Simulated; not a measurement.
# NaSe2, a composed functional: a self-consistent calculation at fixed positions

Program: an electronic-structure code (development build), plane waves with its own PAW datasets. The cell is a crystal's, with a point defect. It was generated, and needn't be a real material.

## Input

Lengths are in Å, energies in eV and positions fractional. Keys for the starting density, mixing and convergence are left out.

```yaml
crystal:
  lattice:
    - [4.061741, -0.02204, 0.032029]
    - [-2.049958, 3.466806, 0.013314]
    - [-1.980246, 1.223203, 7.092064]
  atoms:
    - { symbol: Na, position: [0.935446, 0.984669, 0.978465] }
    - { symbol: Se, position: [0.323012, 0.748323, 0.713301] }
    - { symbol: Se, position: [0.779208, 0.252888, 0.309707] }
kpoints:
  mp_grid: { grid: [5, 5, 3], shift: [0.5, 0.0, 0.5] }
magnetization:
  spin_polarized: false
scf:
  occupations: { method: fermi_dirac }
  lower_state_search: "off"
hamiltonian:
  pseudopotentials: { kind: paw }
  xc: { exchange: { b88: 0.76, slater: 0.24 }, correlation: pbe }
basis:
  ecutwfc: 420
```

## Result

- Free energy: -12374.4333 eV per cell, -4124.8111 eV per atom (its zero depends on the PAW datasets)
- Energy extrapolated to zero smearing: -12374.3285 eV per cell
- Valence electrons: 41
- k-points at the start of the run: 38
- Spin: not polarised

Electrons near each atom are the smooth valence density's integral over a sphere (radii in Å: Na 1.40, Se 1.40). The spheres may overlap, only waves up to 11 Å⁻¹ are summed, and the values aren't ionic charges.

| Atom | Electrons |
|---|---|
| Na 1 | 8.26 |
| Se 2 | 14.58 |
| Se 3 | 14.49 |

Long-wave Fourier components of the smooth valence density, as its integral over the cell times exp(-iG·r), in electrons:

| h k l | d, Å | Re | Im |
|---|---|---|---|
| 0 0 1 | 7.097 | -0.64 | 1.78 |
| 0 0 2 | 3.548 | -12.6 | 4.71 |
| 1 -1 -1 | 3.469 | 16.9 | -1.24 |
| 1 0 0 | 3.451 | 3.32 | 3.79 |
| 0 1 0 | 3.401 | 6.56 | 0.70 |
| 1 -1 0 | 3.346 | -15.0 | 9.22 |
| 0 1 1 | 3.303 | -15.0 | 3.24 |
| 1 0 -1 | 3.290 | -13.4 | 6.95 |
| 1 0 1 | 2.946 | 25.0 | -4.65 |
| 1 -1 -2 | 2.928 | 21.8 | -2.44 |
| 0 1 -1 | 2.876 | 26.6 | 1.11 |
| 1 -1 1 | 2.719 | 8.48 | 1.61 |
| 0 1 2 | 2.706 | 17.4 | 0.56 |
| 1 0 -2 | 2.667 | 19.5 | -1.48 |

This state isn't known to be the ground state.
